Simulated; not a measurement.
# PbPd2Y, a composed functional: a self-consistent calculation at fixed positions

Program: an electronic-structure code (development build), plane waves with its own PAW datasets. The cell is strained, with displaced atoms. It was generated, and needn't be a real material.

## Input

Lengths are in Å, energies in eV and positions fractional. Keys for the starting density, mixing and convergence are left out.

```yaml
crystal:
  lattice:
    - [-0.165445, 3.329772, 3.336083]
    - [3.410631, -0.098133, 3.26877]
    - [3.407131, 3.258959, -0.094633]
  atoms:
    - { symbol: Pb, position: [0.008295, 0.98007, 0.998551] }
    - { symbol: Pd, position: [0.271422, 0.255619, 0.222285] }
    - { symbol: Pd, position: [0.745577, 0.752468, 0.742036] }
    - { symbol: "Y", position: [0.506258, 0.520549, 0.482368] }
kpoints:
  mp_grid: { grid: [3, 3, 3], shift: [0, 0, 0] }
magnetization:
  spin_polarized: false
scf:
  occupations: { method: methfessel_paxton, width: 0.0481 }
hamiltonian:
  pseudopotentials: { kind: paw }
  xc: { preset: r2scan0, exx: 0.171 }
basis:
  ecutwfc: 500
```

## Result

The hybrid ran on the mesh above. Its free energy and density were then corrected to a 5×5×5 mesh, by adding the change that an r2SCAN run showed between the two meshes.

- Free energy: -29751.6339 eV per cell, -7437.9085 eV per atom (its zero depends on the PAW datasets)
- Valence electrons: 61
- k-points at the start of the run: 14
- Spin: not polarised

Electrons near each atom are the smooth valence density's integral over a sphere (radii in Å: Pb 1.40, Pd 1.40, Y 1.40). The spheres may overlap, only waves up to 11 Å⁻¹ are summed, and the values aren't ionic charges.

| Atom | Electrons |
|---|---|
| Pb 1 | 12.17 |
| Pd 2 | 17.41 |
| Pd 3 | 17.41 |
| Y 4 | 8.89 |

Long-wave Fourier components of the smooth valence density, as the integral over the cell of the density times exp(-iG·r), in electrons:

| h k l | d, Å | Re | Im |
|---|---|---|---|
| 1 0 0 | 4.030 | 0.43 | -0.11 |
| 0 1 0 | 3.929 | 2.41 | 2.06 |
| 0 0 1 | 3.924 | 4.47 | -0.47 |
| 1 1 1 | 3.782 | 3.45 | 1.16 |
| 0 1 1 | 3.485 | -11.3 | -1.22 |
| 1 1 0 | 3.347 | -11.1 | 1.61 |
| 1 0 1 | 3.340 | -11.2 | -1.43 |
| 1 -1 0 | 2.474 | 29.4 | -1.23 |
| 1 0 -1 | 2.474 | 29.0 | -4.16 |
| 0 1 -1 | 2.376 | 27.7 | -2.81 |
| 1 2 1 | 2.359 | 27.6 | 0.59 |
| 1 1 2 | 2.354 | 27.5 | 3.38 |
| 2 1 1 | 2.353 | 27.6 | -0.56 |
| 1 -1 -1 | 2.143 | 3.63 | -1.13 |

This state isn't known to be the ground state.
